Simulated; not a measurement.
# Bi2V2O8, PBE: a self-consistent calculation at fixed positions

Program: an electronic-structure code (development build), plane waves with its own PAW datasets. The cell matches entry 9013437 of the Crystallography Open Database, at 1.021 times its volume per atom.

## Input

Lengths are in Å, energies in eV and positions fractional. Keys for the starting density, mixing and convergence are left out.

```yaml
crystal:
  lattice:
    - [-0.034615, 5.12453, 0.0]
    - [2.597223, 2.562265, 5.888646]
    - [2.597223, 2.562265, -5.888646]
  atoms:
    - { symbol: Bi, position: [0.25, 0.6335, 0.3665] }
    - { symbol: Bi, position: [0.75, 0.3665, 0.6335] }
    - { symbol: V, position: [0.25, 0.13, 0.87] }
    - { symbol: V, position: [0.75, 0.87, 0.13] }
    - { symbol: O, position: [0.3612, 0.3547, 0.9383] }
    - { symbol: O, position: [0.1388, 0.0617, 0.6453] }
    - { symbol: O, position: [0.6388, 0.6453, 0.0617] }
    - { symbol: O, position: [0.8612, 0.9383, 0.3547] }
    - { symbol: O, position: [0.1204, 0.7099, 0.8113] }
    - { symbol: O, position: [0.3796, 0.1887, 0.2901] }
    - { symbol: O, position: [0.8796, 0.2901, 0.1887] }
    - { symbol: O, position: [0.6204, 0.8113, 0.7099] }
kpoints:
  mp_grid: { grid: [5, 4, 4], shift: [0.5, 0.5, 0.5] }
magnetization:
  spin_polarized: false
scf:
  occupations: { method: fermi_dirac }
  lower_state_search: "off"
hamiltonian:
  pseudopotentials: { kind: paw }
  xc: pbe
basis:
  ecutwfc: 420
```

## Result

- Free energy: -35161.1141 eV per cell, -2930.0928 eV per atom (its zero depends on the PAW datasets)
- Energy extrapolated to zero smearing: -35161.1141 eV per cell
- Valence electrons: 104
- k-points at the start of the run: 26
- Spin: not polarised

Electrons near each atom are the smooth valence density's integral over a sphere (radii in Å: Bi 1.40, V 1.40, O 0.95). The spheres may overlap, only waves up to 11 Å⁻¹ are summed, and the values aren't ionic charges.

| Atom | Electrons |
|---|---|
| Bi 1 | 12.50 |
| Bi 2 | 12.50 |
| V 3 | 14.41 |
| V 4 | 14.41 |
| O 5 | 5.70 |
| O 6 | 5.70 |
| O 7 | 5.70 |
| O 8 | 5.70 |
| O 9 | 5.68 |
| O 10 | 5.68 |
| O 11 | 5.68 |
| O 12 | 5.68 |

Long-wave Fourier components of the smooth valence density, as its integral over the cell times exp(-iG·r), in electrons:

| h k l | d, Å | Re | Im |
|---|---|---|---|
| 0 1 -1 | 5.889 | -5.33 | 0.00 |
| 0 0 1 | 4.779 | 4.31 | 0.00 |
| 0 1 0 | 4.779 | 4.31 | 0.00 |
| 1 0 1 | 4.699 | 2.40 | 0.00 |
| 1 1 0 | 4.699 | -2.40 | 0.00 |
| 0 1 -2 | 3.139 | -6.96 | 0.00 |
| 0 2 -1 | 3.139 | -6.96 | 0.00 |
| 1 2 -1 | 3.116 | -12.0 | 0.00 |
| 1 -1 2 | 3.116 | 12.0 | 0.00 |
| 1 1 -1 | 3.116 | -32.3 | 0.00 |
| 1 -1 1 | 3.116 | 32.3 | 0.00 |
| 1 0 2 | 3.101 | 33.6 | 0.00 |
| 1 2 0 | 3.101 | -33.6 | 0.00 |
| 0 2 -2 | 2.944 | -17.1 | 0.00 |

This state isn't known to be the ground state.
